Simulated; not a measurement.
# NdIn3, PBE0: a self-consistent calculation at fixed positions

Program: an electronic-structure code (development build), plane waves with its own PAW datasets. The cell is a known structure type with other elements put in, at an estimated volume. It was generated, and needn't be a real material.

## Input

Lengths are in Å, energies in eV and positions fractional. Keys for the starting density, mixing and convergence are left out.

```yaml
crystal:
  lattice:
    - [4.948421, 0.0, 0.0]
    - [0.0, 4.948421, 0.0]
    - [0.0, 0.0, 4.948421]
  atoms:
    - { symbol: Nd, position: [0.0, 0.0, 0.0], spin: 3.0 }
    - { symbol: In, position: [0.0, 0.5, 0.5] }
    - { symbol: In, position: [0.5, 0.0, 0.5] }
    - { symbol: In, position: [0.5, 0.5, 0.0] }
kpoints:
  mp_grid: { grid: [4, 4, 4], shift: [0, 0, 0] }
magnetization:
  spin_polarized: true
scf:
  occupations: { method: fermi_dirac }
hamiltonian:
  pseudopotentials: { kind: paw }
  xc: pbe0
basis:
  ecutwfc: 420
```

## Result

- Free energy: -24137.3205 eV per cell, -6034.3301 eV per atom (its zero depends on the PAW datasets)
- Energy extrapolated to zero smearing: -24137.3095 eV per cell
- Valence electrons: 53
- k-points at the start of the run: 10
- Spin: collinear
- Total spin moment of the cell: about 3.2 μB

Electrons near each atom are the smooth valence density's integral over a sphere (radii in Å: Nd 1.40, In 1.40). The spheres may overlap, only waves up to 11 Å⁻¹ are summed, and the values aren't ionic charges. The spin moments are the program's own, from other spheres that don't overlap.

| Atom | Electrons | Spin moment, μB |
|---|---|---|
| Nd 1 | 11.34 | 3.12 |
| In 2 | 11.34 | -0.01 |
| In 3 | 11.34 | -0.01 |
| In 4 | 11.34 | -0.01 |

Long-wave Fourier components of the smooth valence density, as its integral over the cell times exp(-iG·r), in electrons:

| h k l | d, Å | Re | Im |
|---|---|---|---|
| 0 0 1 | 4.948 | -0.26 | 0.00 |
| 0 1 0 | 4.948 | -0.26 | 0.00 |
| 1 0 0 | 4.948 | -0.26 | 0.00 |
| 0 1 1 | 3.499 | -0.97 | 0.00 |
| 0 1 -1 | 3.499 | -0.97 | 0.00 |
| 1 0 1 | 3.499 | -0.97 | 0.00 |
| 1 0 -1 | 3.499 | -0.97 | 0.00 |
| 1 1 0 | 3.499 | -0.97 | 0.00 |
| 1 -1 0 | 3.499 | -0.97 | 0.00 |
| 1 1 1 | 2.857 | 27.6 | 0.00 |
| 1 1 -1 | 2.857 | 27.6 | 0.00 |
| 1 -1 1 | 2.857 | 27.6 | 0.00 |
| 1 -1 -1 | 2.857 | 27.6 | 0.00 |
| 0 0 2 | 2.474 | 23.5 | 0.00 |

This state isn't known to be the ground state. A hybrid can settle in a wrong state on a partly filled d or f shell, so these values are doubtful.
